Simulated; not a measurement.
# Dy4Ge8Ni4, PBEsol: a self-consistent calculation at fixed positions

Program: an electronic-structure code (development build), plane waves with its own PAW datasets. The cell is strained, with displaced atoms. It was generated, and needn't be a real material.

## Input

Lengths are in Å, energies in eV and positions fractional. Keys for the starting density, mixing and convergence are left out.

```yaml
crystal:
  lattice:
    - [-0.12022, 8.912487, 0.078909]
    - [4.215379, -0.056667, -0.105724]
    - [2.246774, 4.357832, -7.760663]
  atoms:
    - { symbol: Dy, position: [0.711375, 0.217236, 0.576936] }
    - { symbol: Dy, position: [0.293057, 0.793003, 0.412137] }
    - { symbol: Dy, position: [0.281669, 0.000139, 0.996377] }
    - { symbol: Dy, position: [0.716067, 0.014493, 0.007317] }
    - { symbol: Ge, position: [0.910863, 0.414945, 0.181133] }
    - { symbol: Ge, position: [0.083963, 0.585316, 0.830897] }
    - { symbol: Ge, position: [0.57539, 0.57439, 0.842576] }
    - { symbol: Ge, position: [0.422941, 0.41818, 0.151522] }
    - { symbol: Ge, position: [0.347246, 0.188337, 0.618224] }
    - { symbol: Ge, position: [0.025226, 0.179137, 0.619557] }
    - { symbol: Ge, position: [0.6498, 0.820588, 0.382933] }
    - { symbol: Ge, position: [0.962681, 0.814084, 0.392529] }
    - { symbol: Ni, position: [0.575071, 0.344435, 0.312715] }
    - { symbol: Ni, position: [0.118093, 0.346064, 0.302477] }
    - { symbol: Ni, position: [0.414538, 0.643613, 0.696691] }
    - { symbol: Ni, position: [0.887513, 0.652861, 0.69072] }
kpoints:
  mp_grid: { grid: [3, 5, 3], shift: [0.5, 0.0, 0.5] }
magnetization:
  spin_polarized: false
scf:
  occupations: { method: fermi_dirac, width: 0.0435 }
  lower_state_search: "off"
hamiltonian:
  pseudopotentials: { kind: paw }
  xc: pbesol
basis:
  ecutwfc: 420
```

## Result

- Free energy: -99228.9884 eV per cell, -6201.8118 eV per atom (its zero depends on the PAW datasets)
- Energy extrapolated to zero smearing: -99228.4378 eV per cell
- Valence electrons: 264
- k-points at the start of the run: 23
- Spin: not polarised

Electrons near each atom are the smooth valence density's integral over a sphere (radii in Å: Dy 1.40, Ge 1.40, Ni 1.38). The spheres may overlap, only waves up to 11 Å⁻¹ are summed, and the values aren't ionic charges.

| Atom | Electrons |
|---|---|
| Dy 1 | 18.05 |
| Dy 2 | 18.04 |
| Dy 3 | 17.87 |
| Dy 4 | 17.86 |
| Ge 5 | 12.81 |
| Ge 6 | 12.79 |
| Ge 7 | 13.23 |
| Ge 8 | 13.26 |
| Ge 9 | 13.10 |
| Ge 10 | 13.11 |
| Ge 11 | 13.12 |
| Ge 12 | 13.14 |
| Ni 13 | 17.88 |
| Ni 14 | 17.89 |
| Ni 15 | 17.88 |
| Ni 16 | 17.95 |

Long-wave Fourier components of the smooth valence density, as its integral over the cell times exp(-iG·r), in electrons:

| h k l | d, Å | Re | Im |
|---|---|---|---|
| 1 0 0 | 7.778 | -11.7 | -0.29 |
| 0 0 1 | 7.739 | -31.8 | -0.76 |
| 1 0 1 | 7.666 | -11.2 | -1.09 |
| 1 0 -1 | 4.498 | -5.61 | -3.58 |
| 2 0 1 | 4.455 | -32.4 | -0.53 |
| 1 0 2 | 4.432 | -1.87 | 0.92 |
| 0 1 1 | 4.115 | -21.1 | -2.75 |
| 0 1 0 | 4.012 | -19.0 | -2.88 |
| 2 0 0 | 3.889 | 2.82 | 3.15 |
| 0 0 2 | 3.869 | -16.7 | 1.13 |
| 1 -1 0 | 3.846 | -5.48 | -1.17 |
| 2 0 2 | 3.833 | 4.67 | -0.25 |
| 1 1 1 | 3.768 | -4.46 | 2.10 |
| 1 -1 -1 | 3.520 | -1.81 | -0.73 |

This state isn't known to be the ground state.
